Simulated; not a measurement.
# ScMn4Al8, PBE: a self-consistent calculation at fixed positions

Program: an electronic-structure code (development build), plane waves with its own PAW datasets. The cell matches entry 1533996 of the Crystallography Open Database, at 0.983 times its volume per atom.

## Input

Lengths are in Å, energies in eV and positions fractional. Keys for the starting density, mixing and convergence are left out.

```yaml
crystal:
  lattice:
    - [0.0, 0.0, 5.033595]
    - [4.361309, -4.361309, 2.516798]
    - [4.361309, 4.361309, -2.516798]
  atoms:
    - { symbol: Sc, position: [0.0, 0.0, 0.0] }
    - { symbol: Mn, position: [0.5, 0.0, 0.5] }
    - { symbol: Mn, position: [0.5, 0.5, 0.0] }
    - { symbol: Mn, position: [0.0, 0.0, 0.5] }
    - { symbol: Mn, position: [0.0, 0.5, 0.0] }
    - { symbol: Al, position: [0.5, 0.781, 0.781] }
    - { symbol: Al, position: [0.281, 0.219, 0.781] }
    - { symbol: Al, position: [0.5, 0.219, 0.219] }
    - { symbol: Al, position: [0.719, 0.781, 0.219] }
    - { symbol: Al, position: [0.0, 0.3378, 0.3378] }
    - { symbol: Al, position: [0.3378, 0.6622, 0.3378] }
    - { symbol: Al, position: [0.0, 0.6622, 0.6622] }
    - { symbol: Al, position: [0.6622, 0.3378, 0.6622] }
kpoints:
  mp_grid: { grid: [4, 3, 3], shift: [0.0, 0.0, 0.0] }
magnetization:
  spin_polarized: false
scf:
  occupations: { method: fermi_dirac }
  lower_state_search: "off"
hamiltonian:
  pseudopotentials: { kind: paw }
  xc: pbe
basis:
  ecutwfc: 420
```

## Result

- Free energy: -22035.4769 eV per cell, -1695.0367 eV per atom (its zero depends on the PAW datasets)
- Energy extrapolated to zero smearing: -22035.3219 eV per cell
- Valence electrons: 95
- k-points at the start of the run: 14
- Spin: not polarised

Electrons near each atom are the smooth valence density's integral over a sphere (radii in Å: Sc 1.40, Mn 1.40, Al 1.40). The spheres may overlap, only waves up to 11 Å⁻¹ are summed, and the values aren't ionic charges.

| Atom | Electrons |
|---|---|
| Sc 1 | 9.48 |
| Mn 2 | 14.89 |
| Mn 3 | 14.89 |
| Mn 4 | 14.89 |
| Mn 5 | 14.89 |
| Al 6 | 2.46 |
| Al 7 | 2.46 |
| Al 8 | 2.46 |
| Al 9 | 2.46 |
| Al 10 | 2.28 |
| Al 11 | 2.28 |
| Al 12 | 2.28 |
| Al 13 | 2.28 |

Long-wave Fourier components of the smooth valence density, as its integral over the cell times exp(-iG·r), in electrons:

| h k l | d, Å | Re | Im |
|---|---|---|---|
| 0 0 1 | 6.168 | 6.68 | 0.00 |
| 0 1 0 | 6.168 | 6.68 | 0.00 |
| 0 1 -1 | 4.361 | -40.2 | 0.00 |
| 0 1 1 | 4.361 | -40.2 | 0.00 |
| 1 0 0 | 4.360 | 6.14 | 0.00 |
| 1 1 -1 | 4.360 | 6.13 | 0.00 |
| 1 0 -1 | 4.360 | 6.13 | 0.00 |
| 1 1 0 | 4.360 | 6.13 | 0.00 |
| 0 0 2 | 3.084 | 45.6 | 0.00 |
| 0 2 0 | 3.084 | 45.6 | 0.00 |
| 1 0 1 | 3.083 | 6.17 | 0.00 |
| 1 0 -2 | 3.083 | 6.17 | 0.00 |
| 1 1 1 | 3.083 | 6.17 | 0.00 |
| 1 1 -2 | 3.083 | 6.17 | 0.00 |

This state isn't known to be the ground state.
